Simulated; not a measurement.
# As4S8Na4, PBE: a self-consistent calculation at fixed positions

Program: an electronic-structure code (development build), plane waves with its own PAW datasets. The cell is strained, with displaced atoms. It was generated, and needn't be a real material.

## Input

Lengths are in Å, energies in eV and positions fractional. Keys for the starting density, mixing and convergence are left out.

```yaml
crystal:
  lattice:
    - [6.098425, 0.083376, -0.038696]
    - [0.160655, 11.115179, -0.121764]
    - [-0.335613, -0.064171, 5.60687]
  atoms:
    - { symbol: As, position: [0.481698, 0.141324, 0.799886] }
    - { symbol: As, position: [0.529834, 0.651001, 0.666802] }
    - { symbol: As, position: [0.566147, 0.877771, 0.211656] }
    - { symbol: As, position: [0.497802, 0.343391, 0.231355] }
    - { symbol: S, position: [0.504052, 0.178065, 0.379434] }
    - { symbol: S, position: [0.434344, 0.67079, 0.169594] }
    - { symbol: S, position: [0.462893, 0.832488, 0.622754] }
    - { symbol: S, position: [0.518927, 0.325949, 0.889079] }
    - { symbol: Na, position: [0.998746, 0.134014, 0.264914] }
    - { symbol: Na, position: [0.031437, 0.616865, 0.283523] }
    - { symbol: Na, position: [0.942424, 0.892438, 0.747163] }
    - { symbol: Na, position: [0.045679, 0.362048, 0.784348] }
    - { symbol: S, position: [0.071706, 0.371686, 0.288101] }
    - { symbol: S, position: [0.910239, 0.875661, 0.242074] }
    - { symbol: S, position: [0.851971, 0.614832, 0.721932] }
    - { symbol: S, position: [0.111132, 0.118461, 0.767511] }
kpoints:
  mp_grid: { grid: [3, 2, 3], shift: [0.5, 0.5, 0.0] }
magnetization:
  spin_polarized: false
scf:
  occupations: { method: fermi_dirac }
  lower_state_search: "off"
hamiltonian:
  pseudopotentials: { kind: paw }
  xc: pbe
basis:
  ecutwfc: 420
```

## Result

- Free energy: -32591.8566 eV per cell, -2036.9910 eV per atom (its zero depends on the PAW datasets)
- Energy extrapolated to zero smearing: -32591.8433 eV per cell
- Valence electrons: 144
- k-points at the start of the run: 9
- Spin: not polarised

Electrons near each atom are the smooth valence density's integral over a sphere (radii in Å: As 1.40, S 1.32, Na 1.40). The spheres may overlap, only waves up to 11 Å⁻¹ are summed, and the values aren't ionic charges.

| Atom | Electrons |
|---|---|
| As 1 | 14.16 |
| As 2 | 14.49 |
| As 3 | 14.04 |
| As 4 | 14.68 |
| S 5 | 5.56 |
| S 6 | 5.19 |
| S 7 | 5.50 |
| S 8 | 5.86 |
| Na 9 | 8.27 |
| Na 10 | 8.29 |
| Na 11 | 8.25 |
| Na 12 | 8.28 |
| S 13 | 5.22 |
| S 14 | 5.45 |
| S 15 | 5.56 |
| S 16 | 5.33 |

Long-wave Fourier components of the smooth valence density, as the integral over the cell of the density times exp(-iG·r), in electrons:

| h k l | d, Å | Re | Im |
|---|---|---|---|
| 0 1 0 | 11.110 | 3.46 | -3.64 |
| 1 0 0 | 6.084 | -23.7 | 3.92 |
| 0 0 1 | 5.604 | -0.91 | -3.13 |
| 0 2 0 | 5.555 | -20.8 | 0.00 |
| 1 1 0 | 5.397 | -15.3 | 4.42 |
| 1 -1 0 | 5.277 | 12.4 | 4.78 |
| 0 1 -1 | 5.047 | 4.08 | -11.7 |
| 0 1 1 | 4.961 | 2.59 | -8.37 |
| 1 0 -1 | 4.263 | -3.29 | -0.34 |
| 1 2 0 | 4.158 | 13.0 | 3.20 |
| 1 -2 0 | 4.049 | 25.3 | 0.68 |
| 1 1 -1 | 4.028 | -14.4 | 11.5 |
| 1 0 1 | 3.993 | -1.70 | -1.07 |
| 0 2 -1 | 3.988 | -18.8 | 9.06 |

This state isn't known to be the ground state.
